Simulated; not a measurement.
# CaTl, r2SCAN0: a self-consistent calculation at fixed positions

Program: an electronic-structure code (development build), plane waves with its own PAW datasets. The cell matches entry 9008809 of the Crystallography Open Database, at 1.034 times its volume per atom.

## Input

Lengths are in Å, energies in eV and positions fractional. Keys for the starting density, mixing and convergence are left out.

```yaml
crystal:
  lattice:
    - [3.890383, 0.0, 0.0]
    - [0.0, 3.890383, 0.0]
    - [0.0, 0.0, 3.890383]
  atoms:
    - { symbol: Ca, position: [0.0, 0.0, 0.0] }
    - { symbol: Tl, position: [0.5, 0.5, 0.5] }
kpoints:
  mp_grid: { grid: [3, 3, 3], shift: [0, 0, 0] }
magnetization:
  spin_polarized: false
scf:
  occupations: { method: fermi_dirac }
hamiltonian:
  pseudopotentials: { kind: paw }
  xc: r2scan0
basis:
  ecutwfc: 500
```

## Result

The hybrid ran on the mesh above. Its free energy and density were then corrected to a 5×5×5 mesh, by adding the change that an r2SCAN run showed between the two meshes.

- Free energy: -13278.3204 eV per cell, -6639.1602 eV per atom (its zero depends on the PAW datasets)
- Valence electrons: 23
- k-points at the start of the run: 4
- Spin: not polarised

Electrons near each atom are the smooth valence density's integral over a sphere (radii in Å: Ca 1.40, Tl 1.40). The spheres may overlap, only waves up to 11 Å⁻¹ are summed, and the values aren't ionic charges.

| Atom | Electrons |
|---|---|
| Ca 1 | 8.34 |
| Tl 2 | 11.34 |

Long-wave Fourier components of the smooth valence density, as its integral over the cell times exp(-iG·r), in electrons:

| h k l | d, Å | Re | Im |
|---|---|---|---|
| 0 0 1 | 3.890 | -2.11 | 0.00 |
| 0 1 0 | 3.890 | -2.11 | 0.00 |
| 1 0 0 | 3.890 | -2.11 | 0.00 |
| 0 1 1 | 2.751 | 11.4 | 0.00 |
| 0 1 -1 | 2.751 | 11.4 | 0.00 |
| 1 0 1 | 2.751 | 11.4 | 0.00 |
| 1 0 -1 | 2.751 | 11.4 | 0.00 |
| 1 1 0 | 2.751 | 11.4 | 0.00 |
| 1 -1 0 | 2.751 | 11.4 | 0.00 |
| 1 1 1 | 2.246 | -0.38 | 0.00 |
| 1 1 -1 | 2.246 | -0.38 | 0.00 |
| 1 -1 1 | 2.246 | -0.38 | 0.00 |
| 1 -1 -1 | 2.246 | -0.38 | 0.00 |
| 0 0 2 | 1.945 | 7.07 | 0.00 |

A later search on this cell and these settings reached a state 20 meV per atom lower, so the state above isn't the ground state.
